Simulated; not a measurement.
# Cu2Cs2, PBE with spin-orbit coupling: a self-consistent calculation at fixed positions

Program: an electronic-structure code (development build), plane waves with its own PAW datasets. The cell is a known structure type with other elements put in, at an estimated volume. It was generated, and needn't be a real material.

## Input

Lengths are in Å, energies in eV and positions fractional. Keys for the starting density, mixing and convergence are left out.

```yaml
crystal:
  lattice:
    - [2.96180479, 2.96180479, 5.92360958]
    - [-2.96180479, 2.96180479, 0.0]
    - [2.96180479, 2.96180479, 0.0]
  atoms:
    - { symbol: Cu, position: [0.0, 0.0, 0.0], spin: 1, spin_axis: [0.70711, 0.70711, 0.0] }
    - { symbol: Cu, position: [0.5, 0.5, 0.0], spin: 1, spin_axis: [0.70711, 0.70711, 0.0] }
    - { symbol: Cs, position: [0.0, 0.5, 0.5] }
    - { symbol: Cs, position: [0.5, 0.0, 0.5] }
kpoints:
  mp_grid: { grid: [3, 4, 5], shift: [0.0, 0.0, 0.5] }
magnetization:
  noncollinear: true
  spin_orbit: true
scf:
  occupations: { method: fermi_dirac }
hamiltonian:
  pseudopotentials: { kind: paw_fr }
  xc: pbe
basis:
  ecutwfc: 420
```

## Result

- Free energy: -24596.5231 eV per cell, -6149.1308 eV per atom (its zero depends on the PAW datasets)
- Energy extrapolated to zero smearing: -24596.5177 eV per cell
- Valence electrons: 56
- k-points at the start of the run: 24
- Spin: spinor wavefunctions, with every site's spin moment under 0.01 μB

Electrons near each atom are the smooth valence density's integral over a sphere (radii in Å: Cu 1.40, Cs 1.40). The spheres may overlap, only waves up to 11 Å⁻¹ are summed, and the values aren't ionic charges.

| Atom | Electrons |
|---|---|
| Cu 1 | 18.51 |
| Cu 2 | 18.51 |
| Cs 3 | 6.71 |
| Cs 4 | 6.71 |

Long-wave Fourier components of the smooth valence density, as its integral over the cell times exp(-iG·r), in electrons:

| h k l | d, Å | Re | Im |
|---|---|---|---|
| 1 -1 0 | 3.420 | 23.4 | 0.00 |
| 2 0 1 | 3.420 | 23.4 | 0.00 |
| 0 0 1 | 3.420 | 23.4 | 0.00 |
| 1 1 0 | 3.420 | 23.4 | 0.00 |
| 1 1 1 | 2.962 | 34.9 | 0.00 |
| 2 0 0 | 2.962 | 34.9 | 0.00 |
| 1 -1 1 | 2.962 | 34.9 | 0.00 |
| 0 2 0 | 2.094 | 25.2 | 0.00 |
| 1 -1 -1 | 2.094 | 25.3 | 0.00 |
| 2 0 2 | 2.094 | 25.2 | 0.00 |
| 3 1 1 | 2.094 | 25.3 | 0.00 |
| 3 -1 1 | 2.094 | 25.3 | 0.00 |
| 1 1 -1 | 2.094 | 25.3 | 0.00 |
| 0 2 1 | 1.786 | 20.4 | 0.00 |

This state isn't known to be the ground state.
